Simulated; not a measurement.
# Cr2Te2, r2SCAN: a self-consistent calculation at fixed positions

Program: an electronic-structure code (development build), plane waves with its own PAW datasets. The cell is a known structure type with other elements put in, at an estimated volume. It was generated, and needn't be a real material.

## Input

Lengths are in Å, energies in eV and positions fractional. Keys for the starting density, mixing and convergence are left out.

```yaml
crystal:
  lattice:
    - [5.99024831, 2.99512415, 2.99512415]
    - [2.99512415, 5.99024831, 2.99512415]
    - [2.99512415, 2.99512415, 5.99024831]
  atoms:
    - { symbol: Cr, position: [0.0, 0.0, 0.0], spin: 4.0 }
    - { symbol: Cr, position: [0.5, 0.5, 0.5], spin: 4.0 }
    - { symbol: Te, position: [0.25, 0.25, 0.25] }
    - { symbol: Te, position: [0.75, 0.75, 0.75] }
kpoints:
  mp_grid: { grid: [5, 5, 5], shift: [0.0, 0.0, 0.0] }
magnetization:
  spin_polarized: true
scf:
  occupations: { method: gaussian, width: 0.0965 }
hamiltonian:
  pseudopotentials: { kind: paw }
  xc: r2scan
basis:
  ecutwfc: 500
```

## Result

- Free energy: -20756.1991 eV per cell, -5189.0498 eV per atom (its zero depends on the PAW datasets)
- Energy extrapolated to zero smearing: -20756.1917 eV per cell
- Valence electrons: 60
- k-points at the start of the run: 19
- Spin: collinear
- Total spin moment of the cell: about 8.0 μB

Electrons near each atom are the smooth valence density's integral over a sphere (radii in Å: Cr 1.40, Te 1.40). The spheres may overlap, only waves up to 11 Å⁻¹ are summed, and the values aren't ionic charges. The spin moments are the program's own, from other spheres that don't overlap.

| Atom | Electrons | Spin moment, μB |
|---|---|---|
| Cr 1 | 12.78 | 3.98 |
| Cr 2 | 12.78 | 3.98 |
| Te 3 | 14.14 | -0.22 |
| Te 4 | 14.14 | -0.22 |

Long-wave Fourier components of the smooth valence density, as the integral over the cell of the density times exp(-iG·r), in electrons:

| h k l | d, Å | Re | Im |
|---|---|---|---|
| 0 1 1 | 3.458 | -0.75 | 0.00 |
| 1 0 1 | 3.458 | -0.75 | 0.00 |
| 1 1 0 | 3.458 | -0.75 | 0.00 |
| 2 2 2 | 3.458 | -0.75 | 0.00 |
| 1 1 2 | 2.995 | 37.4 | 0.00 |
| 1 2 1 | 2.995 | 37.4 | 0.00 |
| 2 1 1 | 2.995 | 37.4 | 0.00 |
| 0 1 -1 | 2.118 | 27.1 | 0.00 |
| 1 0 -1 | 2.118 | 27.1 | 0.00 |
| 1 -1 0 | 2.118 | 27.1 | 0.00 |
| 3 2 3 | 2.118 | 27.1 | 0.00 |
| 3 3 2 | 2.118 | 27.1 | 0.00 |
| 2 3 3 | 2.118 | 27.1 | 0.00 |
| 0 0 2 | 1.806 | 1.75 | 0.00 |

This state isn't known to be the ground state.
